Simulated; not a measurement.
# FeSi2, a composed functional: a self-consistent calculation at fixed positions

Program: an electronic-structure code (development build), plane waves with its own PAW datasets. The cell matches entry 9014404 of the Crystallography Open Database, at 1.028 times its volume per atom.

## Input

Lengths are in Å, energies in eV and positions fractional. Keys for the starting density, mixing and convergence are left out.

```yaml
crystal:
  lattice:
    - [2.72085909, 0.0, 0.0]
    - [0.0, 2.72085909, 0.0]
    - [0.0, 0.0, 5.19445911]
  atoms:
    - { symbol: Fe, position: [0.5, 0.5, 0.0], spin: 4.0 }
    - { symbol: Si, position: [0.0, 0.0, 0.2717] }
    - { symbol: Si, position: [0.0, 0.0, 0.7283] }
kpoints:
  mp_grid: { grid: [7, 7, 4], shift: [0, 0, 0] }
magnetization:
  spin_polarized: true
scf:
  occupations: { method: gaussian, width: 0.0306 }
hamiltonian:
  pseudopotentials: { kind: paw }
  xc:
    exchange: hjs_pbesol
    correlation: pbesol
    exx: { coeff: 0.257, omega: 0.154 }
basis:
  ecutwfc: 420
```

## Result

- Free energy: -5709.8253 eV per cell, -1903.2751 eV per atom (its zero depends on the PAW datasets)
- Energy extrapolated to zero smearing: -5709.8252 eV per cell
- Valence electrons: 24
- k-points at the start of the run: 30
- Spin: collinear
- Total spin moment of the cell: about 1.4 μB

Electrons near each atom are the smooth valence density's integral over a sphere (radii in Å: Fe 1.40, Si 1.40). The spheres may overlap, only waves up to 11 Å⁻¹ are summed, and the values aren't ionic charges. The spin moments are the program's own, from other spheres that don't overlap.

| Atom | Electrons | Spin moment, μB |
|---|---|---|
| Fe 1 | 16.59 | 1.58 |
| Si 2 | 3.73 | -0.06 |
| Si 3 | 3.73 | -0.06 |

Long-wave Fourier components of the smooth valence density, as its integral over the cell times exp(-iG·r), in electrons:

| h k l | d, Å | Re | Im |
|---|---|---|---|
| 0 0 1 | 5.194 | 13.5 | 0.00 |
| 0 1 0 | 2.721 | -9.35 | 0.00 |
| 1 0 0 | 2.721 | -9.31 | 0.00 |
| 0 0 2 | 2.597 | 9.35 | 0.00 |
| 0 1 1 | 2.410 | -10.1 | 0.00 |
| 0 1 -1 | 2.410 | -10.1 | 0.00 |
| 1 0 1 | 2.410 | -10.0 | 0.00 |
| 1 0 -1 | 2.410 | -10.0 | 0.00 |
| 1 1 0 | 1.924 | 8.02 | 0.00 |
| 1 -1 0 | 1.924 | 8.02 | 0.00 |
| 0 1 2 | 1.879 | -7.64 | 0.00 |
| 0 1 -2 | 1.879 | -7.64 | 0.00 |
| 1 0 2 | 1.879 | -7.60 | 0.00 |
| 1 0 -2 | 1.879 | -7.60 | 0.00 |

This state isn't known to be the ground state.
